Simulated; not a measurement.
# B3NaK4N6, r2SCAN: a self-consistent calculation at fixed positions

Program: an electronic-structure code (development build), plane waves with its own PAW datasets. The cell is a known structure type with other elements put in, at an estimated volume. It was generated, and needn't be a real material.

## Input

Lengths are in Å, energies in eV and positions fractional. Keys for the starting density, mixing and convergence are left out.

```yaml
crystal:
  lattice:
    - [-3.942656, 3.942656, 3.942656]
    - [3.942656, -3.942656, 3.942656]
    - [3.942656, 3.942656, -3.942656]
  atoms:
    - { symbol: B, position: [0.0, 0.5, 0.5] }
    - { symbol: B, position: [0.5, 0.0, 0.5] }
    - { symbol: B, position: [0.5, 0.5, 0.0] }
    - { symbol: Na, position: [0.0, 0.0, 0.0] }
    - { symbol: K, position: [0.5, 0.5, 0.5] }
    - { symbol: K, position: [0.5, 0.0, 0.0] }
    - { symbol: K, position: [0.0, 0.0, 0.5] }
    - { symbol: K, position: [0.0, 0.5, 0.0] }
    - { symbol: "N", position: [0.0, 0.3311, 0.3311] }
    - { symbol: "N", position: [0.3311, 0.0, 0.3311] }
    - { symbol: "N", position: [0.0, 0.6689, 0.6689] }
    - { symbol: "N", position: [0.6689, 0.0, 0.6689] }
    - { symbol: "N", position: [0.3311, 0.3311, 0.0] }
    - { symbol: "N", position: [0.6689, 0.6689, 0.0] }
kpoints:
  mp_grid: { grid: [3, 3, 3], shift: [0.0, 0.0, 0.0] }
magnetization:
  spin_polarized: false
scf:
  occupations: { method: methfessel_paxton, width: 0.0387 }
  lower_state_search: "off"
hamiltonian:
  pseudopotentials: { kind: paw }
  xc: r2scan
basis:
  ecutwfc: 500
```

## Result

- Free energy: -10439.4642 eV per cell, -745.6760 eV per atom (its zero depends on the PAW datasets)
- Energy extrapolated to zero smearing: -10439.4617 eV per cell
- Valence electrons: 84
- k-points at the start of the run: 4
- Spin: not polarised

Electrons near each atom are the smooth valence density's integral over a sphere (radii in Å: B 1.15, Na 1.40, K 1.40, N 1.02). The spheres may overlap, only waves up to 11 Å⁻¹ are summed, and the values aren't ionic charges.

| Atom | Electrons |
|---|---|
| B 1 | 4.44 |
| B 2 | 4.44 |
| B 3 | 4.44 |
| Na 4 | 8.26 |
| K 5 | 7.86 |
| K 6 | 7.86 |
| K 7 | 7.86 |
| K 8 | 7.86 |
| N 9 | 4.93 |
| N 10 | 4.93 |
| N 11 | 4.93 |
| N 12 | 4.93 |
| N 13 | 4.93 |
| N 14 | 4.93 |

Long-wave Fourier components of the smooth valence density, as its integral over the cell times exp(-iG·r), in electrons:

| h k l | d, Å | Re | Im |
|---|---|---|---|
| 0 0 1 | 5.576 | 6.03 | 0.00 |
| 0 1 0 | 5.576 | 6.03 | 0.00 |
| 0 1 -1 | 5.576 | 6.03 | 0.00 |
| 1 0 0 | 5.576 | 6.03 | 0.00 |
| 1 0 -1 | 5.576 | 6.03 | 0.00 |
| 1 -1 0 | 5.576 | 6.03 | 0.00 |
| 1 1 -1 | 3.943 | 0.06 | 0.00 |
| 1 -1 1 | 3.943 | 0.06 | 0.00 |
| 1 -1 -1 | 3.943 | 0.06 | 0.00 |
| 0 2 -1 | 3.219 | -5.60 | 0.00 |
| 1 1 0 | 3.219 | -5.60 | 0.00 |
| 1 1 -2 | 3.219 | -5.60 | 0.00 |
| 2 0 -1 | 3.219 | -5.60 | 0.00 |
| 0 1 1 | 3.219 | -5.60 | 0.00 |

This state isn't known to be the ground state.
